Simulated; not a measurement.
# ReO6MgSr2, a composed functional: a self-consistent calculation at fixed positions

Program: an electronic-structure code (development build), plane waves with its own PAW datasets. The cell is strained, with displaced atoms. It was generated, and needn't be a real material.

## Input

Lengths are in Å, energies in eV and positions fractional. Keys for the starting density, mixing and convergence are left out.

```yaml
crystal:
  lattice:
    - [-0.009723, 5.59116, -0.011754]
    - [5.507765, -0.009723, -0.023085]
    - [2.765438, 2.799078, -3.968618]
  atoms:
    - { symbol: Re, position: [0.002884, 0.001207, 0.996329] }
    - { symbol: O, position: [0.248377, 0.248668, 0.999802] }
    - { symbol: O, position: [0.245235, 0.746381, 0.006677] }
    - { symbol: O, position: [0.756736, 0.755947, 0.997503] }
    - { symbol: O, position: [0.751001, 0.240739, 0.000987] }
    - { symbol: Mg, position: [0.499984, 0.503309, 0.995451] }
    - { symbol: O, position: [0.247461, 0.241307, 0.50588] }
    - { symbol: O, position: [0.750755, 0.752158, 0.488796] }
    - { symbol: Sr, position: [0.740375, 0.243129, 0.511173] }
    - { symbol: Sr, position: [0.24841, 0.755339, 0.501347] }
kpoints:
  mp_grid: { grid: [4, 4, 5], shift: [0.5, 0.5, 0.0] }
magnetization:
  spin_polarized: false
scf:
  occupations: { method: cold, width: 0.0322 }
  lower_state_search: "off"
hamiltonian:
  pseudopotentials: { kind: paw }
  xc:
    exchange: { pbe: { weight: 1.0, kappa: 1.046, mu: 0.139 } }
    correlation: pbesol
basis:
  ecutwfc: 420
```

## Result

- Free energy: -23071.1492 eV per cell, -2307.1149 eV per atom (its zero depends on the PAW datasets)
- Energy extrapolated to zero smearing: -23071.1496 eV per cell
- Valence electrons: 81
- k-points at the start of the run: 40
- Spin: not polarised

Electrons near each atom are the smooth valence density's integral over a sphere (radii in Å: Re 1.40, O 0.95, Mg 1.40, Sr 1.40). The spheres may overlap, only waves up to 11 Å⁻¹ are summed, and the values aren't ionic charges.

| Atom | Electrons |
|---|---|
| Re 1 | 14.58 |
| O 2 | 5.73 |
| O 3 | 5.73 |
| O 4 | 5.74 |
| O 5 | 5.73 |
| Mg 6 | 10.23 |
| O 7 | 5.72 |
| O 8 | 5.73 |
| Sr 9 | 8.04 |
| Sr 10 | 8.04 |

Long-wave Fourier components of the smooth valence density, as its integral over the cell times exp(-iG·r), in electrons:

| h k l | d, Å | Re | Im |
|---|---|---|---|
| 1 0 1 | 4.573 | 3.31 | -0.19 |
| 1 0 0 | 4.555 | 2.93 | -0.22 |
| 0 1 1 | 4.536 | 3.33 | 0.12 |
| 0 1 0 | 4.501 | 3.96 | 0.11 |
| 0 0 1 | 3.951 | 16.2 | 0.61 |
| 1 -1 0 | 3.931 | 16.1 | -0.19 |
| 1 1 1 | 3.917 | 16.1 | 0.99 |
| 2 0 1 | 2.796 | 14.2 | 0.82 |
| 1 1 2 | 2.794 | 14.2 | -0.28 |
| 1 -1 -1 | 2.791 | 14.1 | 0.52 |
| 1 -1 1 | 2.782 | 14.1 | 0.86 |
| 1 1 0 | 2.769 | 14.0 | 0.49 |
| 0 2 1 | 2.754 | 13.9 | -0.10 |
| 1 0 2 | 2.387 | -0.84 | -0.22 |

This state isn't known to be the ground state.
